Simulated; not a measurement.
# W2Se4, a composed functional: a self-consistent calculation at fixed positions

Program: an electronic-structure code (development build), plane waves with its own PAW datasets. The cell is strained, with displaced atoms. It was generated, and needn't be a real material.

## Input

Lengths are in Å, energies in eV and positions fractional. Keys for the starting density, mixing and convergence are left out.

```yaml
crystal:
  lattice:
    - [3.34113, -0.013751, -0.019076]
    - [-1.682474, 2.930848, 0.005255]
    - [-0.075326, -0.019527, 13.117824]
  atoms:
    - { symbol: W, position: [0.365572, 0.709369, 0.243867] }
    - { symbol: W, position: [0.625691, 0.336069, 0.743904] }
    - { symbol: Se, position: [0.314602, 0.653006, 0.625514] }
    - { symbol: Se, position: [0.608498, 0.297469, 0.127188] }
    - { symbol: Se, position: [0.339916, 0.681538, 0.884769] }
    - { symbol: Se, position: [0.681308, 0.335331, 0.382578] }
kpoints:
  mp_grid: { grid: [6, 6, 2], shift: [0.0, 0.5, 0.5] }
magnetization:
  spin_polarized: false
scf:
  occupations: { method: fermi_dirac }
  lower_state_search: "off"
hamiltonian:
  pseudopotentials: { kind: paw }
  xc: { exchange: { pbe: 0.78, slater: 0.22 }, correlation: vwn5 }
basis:
  ecutwfc: 420
```

## Result

- Free energy: -42716.5550 eV per cell, -7119.4258 eV per atom (its zero depends on the PAW datasets)
- Energy extrapolated to zero smearing: -42716.5542 eV per cell
- Valence electrons: 92
- k-points at the start of the run: 36
- Spin: not polarised

Electrons near each atom are the smooth valence density's integral over a sphere (radii in Å: W 1.40, Se 1.40). The spheres may overlap, only waves up to 11 Å⁻¹ are summed, and the values aren't ionic charges.

| Atom | Electrons |
|---|---|
| W 1 | 12.55 |
| W 2 | 12.48 |
| Se 3 | 15.35 |
| Se 4 | 15.41 |
| Se 5 | 15.05 |
| Se 6 | 15.07 |

Long-wave Fourier components of the smooth valence density, as its integral over the cell times exp(-iG·r), in electrons:

| h k l | d, Å | Re | Im |
|---|---|---|---|
| 0 0 1 | 13.117 | 0.03 | -0.27 |
| 0 0 2 | 6.559 | -21.2 | -2.00 |
| 0 0 3 | 4.372 | 0.15 | 0.62 |
| 0 0 4 | 3.279 | -29.5 | 8.20 |
| 0 1 0 | 2.924 | -24.7 | -0.15 |
| 1 -1 0 | 2.911 | -27.3 | -1.65 |
| 1 0 0 | 2.891 | -32.3 | -2.66 |
| 0 1 -1 | 2.856 | 16.1 | 4.40 |
| 0 1 1 | 2.852 | -10.4 | -1.96 |
| 1 -1 -1 | 2.847 | 13.8 | -0.89 |
| 1 -1 1 | 2.837 | -11.4 | 1.62 |
| 1 0 -1 | 2.830 | -17.6 | -4.51 |
| 1 0 1 | 2.816 | 10.2 | -0.75 |
| 0 1 -2 | 2.674 | 5.66 | -0.05 |

This state isn't known to be the ground state.
